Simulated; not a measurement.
# O6W2, HSE06: a self-consistent calculation at fixed positions

Program: an electronic-structure code (development build), plane waves with its own PAW datasets. The cell is strained, with displaced atoms. It was generated, and needn't be a real material.

## Input

Lengths are in Å, energies in eV and positions fractional. Keys for the starting density, mixing and convergence are left out.

```yaml
crystal:
  lattice:
    - [5.45292047, -0.01819794, 0.00448325]
    - [-0.01819794, 5.5105526, -0.01967351]
    - [0.00302083, -0.01325608, 3.69605734]
  atoms:
    - { symbol: O, position: [0.25296679, 0.24755252, 0.47947475] }
    - { symbol: O, position: [0.74516692, 0.74782599, 0.51967554] }
    - { symbol: W, position: [0.24437331, 0.25140168, 0.91908649] }
    - { symbol: W, position: [0.74529562, 0.74964468, 0.07458395] }
    - { symbol: O, position: [0.0021889, 0.99715949, 0.99969352] }
    - { symbol: O, position: [0.50242613, 0.0042162, 0.00921405] }
    - { symbol: O, position: [0.50406715, 0.50025411, 0.99522865] }
    - { symbol: O, position: [0.99848611, 0.49807966, 0.99634112] }
kpoints:
  mp_grid: { grid: [2, 2, 3], shift: [0, 0, 0] }
magnetization:
  spin_polarized: false
scf:
  occupations: { method: fermi_dirac }
hamiltonian:
  pseudopotentials: { kind: paw }
  xc: hse06
basis:
  ecutwfc: 420
```

## Result

The hybrid ran on the mesh above. Its free energy and density were then corrected to a 4×3×5 mesh, by adding the change that a PBE run showed between the two meshes.

- Free energy: -24175.0539 eV per cell, -3021.8817 eV per atom (its zero depends on the PAW datasets)
- Valence electrons: 64
- k-points at the start of the run: 8
- Spin: not polarised

Electrons near each atom are the smooth valence density's integral over a sphere (radii in Å: O 0.95, W 1.40). The spheres may overlap, only waves up to 11 Å⁻¹ are summed, and the values aren't ionic charges.

| Atom | Electrons |
|---|---|
| O 1 | 6.05 |
| O 2 | 6.03 |
| W 3 | 13.70 |
| W 4 | 13.68 |
| O 5 | 5.79 |
| O 6 | 5.77 |
| O 7 | 5.79 |
| O 8 | 5.78 |

Long-wave Fourier components of the smooth valence density, as its integral over the cell times exp(-iG·r), in electrons:

| h k l | d, Å | Re | Im |
|---|---|---|---|
| 0 1 0 | 5.510 | -0.10 | -0.10 |
| 1 0 0 | 5.453 | -0.22 | 0.22 |
| 1 -1 0 | 3.889 | 27.7 | 0.23 |
| 1 1 0 | 3.863 | -27.6 | -0.75 |
| 0 0 1 | 3.696 | 25.2 | 0.26 |
| 0 1 -1 | 3.080 | -5.79 | 0.58 |
| 1 0 1 | 3.062 | 5.94 | 0.75 |
| 0 1 1 | 3.059 | 5.58 | -0.50 |
| 1 0 -1 | 3.057 | -5.40 | -0.17 |
| 0 2 0 | 2.755 | -4.19 | -0.14 |
| 2 0 0 | 2.726 | -4.10 | -1.34 |
| 1 -1 1 | 2.687 | 2.52 | 0.69 |
| 1 1 -1 | 2.676 | -2.57 | -0.26 |
| 1 -1 -1 | 2.671 | 2.64 | -0.26 |

This state isn't known to be the ground state.
